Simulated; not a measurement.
# O3PbTi, r2SCAN with spin-orbit coupling: a self-consistent calculation at fixed positions

Program: an electronic-structure code (development build), plane waves with its own PAW datasets. The cell matches entry 1521255 of the Crystallography Open Database, at 1.000 times its volume per atom.

## Input

Lengths are in Å, energies in eV and positions fractional. Keys for the starting density, mixing and convergence are left out.

```yaml
crystal:
  lattice:
    - [3.9039, 0.0, 0.0]
    - [0.0, 3.9039, 0.0]
    - [0.0, 0.0, 4.1348]
  atoms:
    - { symbol: O, position: [0.5, 0.0, 0.613] }
    - { symbol: O, position: [0.0, 0.5, 0.613] }
    - { symbol: O, position: [0.5, 0.5, 0.1339] }
    - { symbol: Pb, position: [0.0, 0.0, 0.0] }
    - { symbol: Ti, position: [0.5, 0.5, 0.5281], spin: 1, spin_axis: [0.0, 0.0, 1.0] }
kpoints:
  mp_grid: { grid: [5, 5, 4], shift: [0.5, 0.5, 0.5] }
magnetization:
  noncollinear: true
  spin_orbit: true
scf:
  occupations: { method: gaussian, width: 0.123 }
hamiltonian:
  pseudopotentials: { kind: paw_fr }
  xc: r2scan
basis:
  ecutwfc: 500
```

## Result

- Free energy: -16101.0857 eV per cell, -3220.2171 eV per atom (its zero depends on the PAW datasets)
- Energy extrapolated to zero smearing: -16101.0857 eV per cell
- Valence electrons: 44
- k-points at the start of the run: 14
- Spin: spinor wavefunctions, with every site's spin moment under 0.01 μB

Electrons near each atom are the smooth valence density's integral over a sphere (radii in Å: O 0.95, Pb 1.40, Ti 1.40). The spheres may overlap, only waves up to 11 Å⁻¹ are summed, and the values aren't ionic charges.

| Atom | Electrons |
|---|---|
| O 1 | 5.74 |
| O 2 | 5.74 |
| O 3 | 5.84 |
| Pb 4 | 11.83 |
| Ti 5 | 12.49 |

Long-wave Fourier components of the smooth valence density, as its integral over the cell times exp(-iG·r), in electrons:

| h k l | d, Å | Re | Im |
|---|---|---|---|
| 0 0 1 | 4.135 | -3.51 | 4.41 |
| 0 1 0 | 3.904 | -4.33 | 0.00 |
| 1 0 0 | 3.904 | -4.33 | 0.00 |
| 0 1 1 | 2.839 | 10.9 | 2.02 |
| 0 1 -1 | 2.839 | 10.9 | -2.02 |
| 1 0 1 | 2.839 | 10.9 | 2.02 |
| 1 0 -1 | 2.839 | 10.9 | -2.02 |
| 1 1 0 | 2.760 | 9.23 | 0.00 |
| 1 -1 0 | 2.760 | 9.23 | 0.00 |
| 1 1 1 | 2.296 | 7.72 | -6.51 |
| 1 1 -1 | 2.296 | 7.72 | 6.51 |
| 1 -1 1 | 2.296 | 7.72 | -6.51 |
| 1 -1 -1 | 2.296 | 7.72 | 6.51 |
| 0 0 2 | 2.067 | 9.75 | -11.3 |

This state isn't known to be the ground state.
